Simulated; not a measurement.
# O8Br2Zn2, a composed functional: a self-consistent calculation at fixed positions

Program: an electronic-structure code (development build), plane waves with its own PAW datasets. The cell is a known structure type with other elements put in, at an estimated volume. It was generated, and needn't be a real material.

## Input

Lengths are in Å, energies in eV and positions fractional. Keys for the starting density, mixing and convergence are left out.

```yaml
crystal:
  lattice:
    - [0.0, 5.100443, 0.0]
    - [5.100443, 0.0, 0.0]
    - [2.550222, 2.550222, -6.57222]
  atoms:
    - { symbol: O, position: [0.6692, 0.4387, 0.123] }
    - { symbol: O, position: [0.1887, 0.4578, 0.623] }
    - { symbol: O, position: [0.2078, 0.4383, 0.123] }
    - { symbol: O, position: [0.1883, 0.9192, 0.623] }
    - { symbol: O, position: [0.0808, 0.8113, 0.377] }
    - { symbol: O, position: [0.5613, 0.7922, 0.877] }
    - { symbol: O, position: [0.5422, 0.8117, 0.377] }
    - { symbol: O, position: [0.5617, 0.3308, 0.877] }
    - { symbol: Br, position: [0.5, 0.5, 0.0] }
    - { symbol: Br, position: [0.25, 0.75, 0.5] }
    - { symbol: Zn, position: [0.0, 0.0, 0.0] }
    - { symbol: Zn, position: [0.75, 0.25, 0.5] }
kpoints:
  mp_grid: { grid: [4, 4, 3], shift: [0.5, 0.5, 0.5] }
magnetization:
  spin_polarized: false
scf:
  occupations: { method: fermi_dirac, width: 0.0115 }
  lower_state_search: "off"
hamiltonian:
  pseudopotentials: { kind: paw }
  xc: { exchange: pbe, correlation: lyp }
basis:
  ecutwfc: 420
```

## Result

- Free energy: -16712.0297 eV per cell, -1392.6691 eV per atom (its zero depends on the PAW datasets)
- Energy extrapolated to zero smearing: -16712.0272 eV per cell
- Valence electrons: 86
- k-points at the start of the run: 24
- Spin: not polarised

Electrons near each atom are the smooth valence density's integral over a sphere (radii in Å: O 0.95, Br 1.40, Zn 1.40). The spheres may overlap, only waves up to 11 Å⁻¹ are summed, and the values aren't ionic charges.

| Atom | Electrons |
|---|---|
| O 1 | 6.10 |
| O 2 | 6.10 |
| O 3 | 6.10 |
| O 4 | 6.10 |
| O 5 | 6.10 |
| O 6 | 6.10 |
| O 7 | 6.10 |
| O 8 | 6.10 |
| Br 9 | 13.86 |
| Br 10 | 13.86 |
| Zn 11 | 10.59 |
| Zn 12 | 10.59 |

Long-wave Fourier components of the smooth valence density, as its integral over the cell times exp(-iG·r), in electrons:

| h k l | d, Å | Re | Im |
|---|---|---|---|
| 0 1 0 | 4.755 | -1.92 | 1.92 |
| 0 1 1 | 4.755 | -1.92 | -1.92 |
| 1 0 0 | 4.755 | -1.92 | -1.92 |
| 1 0 1 | 4.755 | -1.92 | 1.92 |
| 0 1 2 | 3.324 | -6.00 | 6.00 |
| 0 1 -1 | 3.324 | -6.00 | -6.00 |
| 1 0 2 | 3.324 | -5.99 | -5.99 |
| 1 0 -1 | 3.324 | -6.00 | 6.00 |
| 0 0 2 | 3.286 | 23.9 | 0.00 |
| 1 1 0 | 3.162 | 25.5 | 0.00 |
| 1 1 2 | 3.162 | 25.5 | 0.00 |
| 1 -1 1 | 3.162 | 25.5 | 0.00 |
| 1 -1 -1 | 3.162 | 25.5 | 0.00 |
| 0 2 1 | 2.550 | 18.9 | 0.00 |

This state isn't known to be the ground state.
